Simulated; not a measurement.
# Mn2Si2Sc, PBE: a self-consistent calculation at fixed positions

Program: an electronic-structure code (development build), plane waves with its own PAW datasets. The cell is a known structure type with other elements put in, then strained and with its atoms displaced. It was generated, and needn't be a real material.

## Input

Lengths are in Å, energies in eV and positions fractional. Keys for the starting density, mixing and convergence are left out.

```yaml
crystal:
  lattice:
    - [0.015701, 4.033415, -0.066347]
    - [4.043535, 0.015701, -0.092438]
    - [2.142797, 2.105793, -4.883485]
  atoms:
    - { symbol: Mn, position: [0.795659, 0.242199, 0.492024] }
    - { symbol: Mn, position: [0.273652, 0.736509, 0.511203] }
    - { symbol: Si, position: [0.381145, 0.392796, 0.245905] }
    - { symbol: Si, position: [0.644446, 0.611747, 0.73128] }
    - { symbol: Sc, position: [0.966814, 0.961805, 0.02232] }
kpoints:
  mp_grid: { grid: [5, 5, 4], shift: [0.5, 0.5, 0.5] }
magnetization:
  spin_polarized: false
scf:
  occupations: { method: fermi_dirac }
  lower_state_search: "off"
hamiltonian:
  pseudopotentials: { kind: paw }
  xc: pbe
basis:
  ecutwfc: 420
```

## Result

- Free energy: -11206.8310 eV per cell, -2241.3662 eV per atom (its zero depends on the PAW datasets)
- Energy extrapolated to zero smearing: -11206.7118 eV per cell
- Valence electrons: 49
- k-points at the start of the run: 50
- Spin: not polarised

Electrons near each atom are the smooth valence density's integral over a sphere (radii in Å: Mn 1.40, Si 1.40, Sc 1.40). The spheres may overlap, only waves up to 11 Å⁻¹ are summed, and the values aren't ionic charges.

| Atom | Electrons |
|---|---|
| Mn 1 | 14.91 |
| Mn 2 | 14.88 |
| Si 3 | 3.81 |
| Si 4 | 3.86 |
| Sc 5 | 9.40 |

Long-wave Fourier components of the smooth valence density, as its integral over the cell times exp(-iG·r), in electrons:

| h k l | d, Å | Re | Im |
|---|---|---|---|
| 0 0 1 | 4.798 | -17.6 | -0.96 |
| 0 1 1 | 3.787 | 4.26 | 0.57 |
| 1 0 1 | 3.762 | 4.68 | 0.59 |
| 1 0 0 | 3.674 | 6.43 | 1.39 |
| 0 1 0 | 3.664 | 4.00 | 1.77 |
| 1 1 1 | 2.863 | -12.3 | 5.10 |
| 1 -1 0 | 2.844 | -11.5 | 5.40 |
| 0 1 2 | 2.566 | 8.42 | 0.00 |
| 1 0 2 | 2.547 | 5.39 | -0.08 |
| 1 1 2 | 2.522 | 23.2 | -2.26 |
| 1 0 -1 | 2.466 | 3.38 | 2.18 |
| 1 -1 -1 | 2.457 | 22.1 | -4.30 |
| 0 1 -1 | 2.453 | 6.88 | 1.95 |
| 1 -1 1 | 2.437 | 22.2 | -6.09 |

This state isn't known to be the ground state.
